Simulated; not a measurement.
# Ru4Ga11Sn, PBE: a self-consistent calculation at fixed positions

Program: an electronic-structure code (development build), plane waves with its own PAW datasets. The cell is a crystal's, with a point defect. It was generated, and needn't be a real material.

## Input

Lengths are in Å, energies in eV and positions fractional. Keys for the starting density, mixing and convergence are left out.

```yaml
crystal:
  lattice:
    - [6.54886, -0.110223, 0.039778]
    - [-0.110223, 6.473015, -0.079257]
    - [0.041212, -0.082114, 6.809653]
  atoms:
    - { symbol: Ru, position: [0.306143, 0.368725, 0.012596] }
    - { symbol: Ru, position: [0.114805, 0.816247, 0.524578] }
    - { symbol: Ru, position: [0.664612, 0.652057, 0.99424] }
    - { symbol: Ru, position: [0.860864, 0.167791, 0.466416] }
    - { symbol: Ga, position: [0.980382, 0.512369, 0.008771] }
    - { symbol: Ga, position: [0.961469, 0.530643, 0.463772] }
    - { symbol: Ga, position: [0.513341, 0.96648, 0.501635] }
    - { symbol: Ga, position: [0.504982, 0.989621, 0.009875] }
    - { symbol: Ga, position: [0.095528, 0.163161, 0.253293] }
    - { symbol: Ga, position: [0.310004, 0.612747, 0.730526] }
    - { symbol: Ga, position: [0.834499, 0.843595, 0.255371] }
    - { symbol: Ga, position: [0.665454, 0.33485, 0.795492] }
    - { symbol: Ga, position: [0.667186, 0.350557, 0.23074] }
    - { symbol: Sn, position: [0.825749, 0.800255, 0.75547] }
    - { symbol: Ga, position: [0.360751, 0.67816, 0.251383] }
    - { symbol: Ga, position: [0.153076, 0.111393, 0.701531] }
kpoints:
  mp_grid: { grid: [3, 3, 3], shift: [0.0, 0.5, 0.0] }
magnetization:
  spin_polarized: false
scf:
  occupations: { method: fermi_dirac }
  lower_state_search: "off"
hamiltonian:
  pseudopotentials: { kind: paw }
  xc: pbe
basis:
  ecutwfc: 420
```

## Result

- Free energy: -71150.6299 eV per cell, -4446.9144 eV per atom (its zero depends on the PAW datasets)
- Energy extrapolated to zero smearing: -71150.5468 eV per cell
- Valence electrons: 221
- k-points at the start of the run: 14
- Spin: not polarised

Electrons near each atom are the smooth valence density's integral over a sphere (radii in Å: Ru 1.40, Ga 1.40, Sn 1.40). The spheres may overlap, only waves up to 11 Å⁻¹ are summed, and the values aren't ionic charges.

| Atom | Electrons |
|---|---|
| Ru 1 | 15.20 |
| Ru 2 | 15.86 |
| Ru 3 | 15.94 |
| Ru 4 | 15.66 |
| Ga 5 | 12.43 |
| Ga 6 | 12.69 |
| Ga 7 | 11.94 |
| Ga 8 | 11.95 |
| Ga 9 | 12.57 |
| Ga 10 | 12.08 |
| Ga 11 | 12.29 |
| Ga 12 | 12.06 |
| Ga 13 | 12.15 |
| Sn 14 | 12.86 |
| Ga 15 | 12.09 |
| Ga 16 | 12.21 |

Long-wave Fourier components of the smooth valence density, as its integral over the cell times exp(-iG·r), in electrons:

| h k l | d, Å | Re | Im |
|---|---|---|---|
| 0 0 1 | 6.808 | 0.12 | -6.02 |
| 1 0 0 | 6.546 | 11.7 | 11.0 |
| 0 1 0 | 6.469 | -6.80 | 10.4 |
| 0 1 -1 | 4.747 | -26.4 | -4.25 |
| 1 0 1 | 4.746 | -25.3 | 0.83 |
| 1 0 -1 | 4.691 | -39.1 | 6.95 |
| 1 -1 0 | 4.681 | -1.27 | 2.53 |
| 0 1 1 | 4.634 | -37.3 | -5.10 |
| 1 1 0 | 4.526 | -2.29 | -3.03 |
| 1 -1 1 | 3.904 | 35.8 | 2.72 |
| 1 -1 -1 | 3.812 | 12.7 | -3.01 |
| 1 1 -1 | 3.784 | -22.3 | 1.37 |
| 1 1 1 | 3.754 | -35.3 | -0.75 |
| 0 0 2 | 3.404 | 6.22 | -1.04 |

This state isn't known to be the ground state.
